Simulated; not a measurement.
# Bi4In6Rb, a composed functional: a self-consistent calculation at fixed positions

Program: an electronic-structure code (development build), plane waves with its own PAW datasets. The cell is a known structure type with other elements put in, then strained and with its atoms displaced. It was generated, and needn't be a real material.

## Input

Lengths are in Å, energies in eV and positions fractional. Keys for the starting density, mixing and convergence are left out.

```yaml
crystal:
  lattice:
    - [8.596954, -0.023735, -0.013211]
    - [-4.319032, 7.438654, -0.032822]
    - [-0.007335, -0.025279, 4.765215]
  atoms:
    - { symbol: Bi, position: [0.352137, 0.673469, 0.983889] }
    - { symbol: Bi, position: [0.809164, 0.218207, 0.504458] }
    - { symbol: Bi, position: [0.406594, 0.216961, 0.508916] }
    - { symbol: Bi, position: [0.808961, 0.596105, 0.516389] }
    - { symbol: In, position: [0.214603, 0.806092, 0.513241] }
    - { symbol: In, position: [0.605091, 0.798997, 0.511477] }
    - { symbol: In, position: [0.2022, 0.389986, 0.504746] }
    - { symbol: In, position: [0.524854, 0.468727, 0.967691] }
    - { symbol: In, position: [0.928767, 0.457038, 0.985746] }
    - { symbol: In, position: [0.545908, 0.078763, 0.001355] }
    - { symbol: Rb, position: [0.995121, 0.01048, 0.006454] }
kpoints:
  mp_grid: { grid: [3, 3, 4], shift: [0.5, 0.0, 0.0] }
magnetization:
  spin_polarized: false
scf:
  occupations: { method: fermi_dirac }
  lower_state_search: "off"
hamiltonian:
  pseudopotentials: { kind: paw }
  xc: { exchange: r2scan, correlation: pbesol }
basis:
  ecutwfc: 500
```

## Result

- Free energy: -86710.7141 eV per cell, -7882.7922 eV per atom (its zero depends on the PAW datasets)
- Energy extrapolated to zero smearing: -86710.6417 eV per cell
- Valence electrons: 147
- k-points at the start of the run: 19
- Spin: not polarised

Electrons near each atom are the smooth valence density's integral over a sphere (radii in Å: Bi 1.40, In 1.40, Rb 1.40). The spheres may overlap, only waves up to 11 Å⁻¹ are summed, and the values aren't ionic charges.

| Atom | Electrons |
|---|---|
| Bi 1 | 13.01 |
| Bi 2 | 12.99 |
| Bi 3 | 13.00 |
| Bi 4 | 12.96 |
| In 5 | 11.42 |
| In 6 | 11.46 |
| In 7 | 11.49 |
| In 8 | 11.53 |
| In 9 | 11.49 |
| In 10 | 11.47 |
| Rb 11 | 7.49 |

Long-wave Fourier components of the smooth valence density, as its integral over the cell times exp(-iG·r), in electrons:

| h k l | d, Å | Re | Im |
|---|---|---|---|
| 1 -1 0 | 7.458 | -14.6 | 1.50 |
| 0 1 0 | 7.426 | -17.9 | -3.52 |
| 1 0 0 | 7.423 | -17.1 | 1.84 |
| 0 0 1 | 4.765 | -16.7 | 7.73 |
| 1 -2 0 | 4.301 | -1.05 | 0.69 |
| 2 -1 0 | 4.298 | -2.75 | -3.93 |
| 1 1 0 | 4.280 | -0.57 | -2.83 |
| 0 1 -1 | 4.030 | -2.20 | 6.42 |
| 1 0 -1 | 4.024 | -6.42 | 1.16 |
| 1 -1 1 | 4.020 | -4.33 | 4.80 |
| 1 -1 -1 | 4.011 | -5.93 | 4.29 |
| 1 0 1 | 3.995 | -6.62 | -3.09 |
| 0 1 1 | 3.991 | -4.88 | -1.28 |
| 2 -2 0 | 3.729 | 1.23 | -5.42 |

This state isn't known to be the ground state.
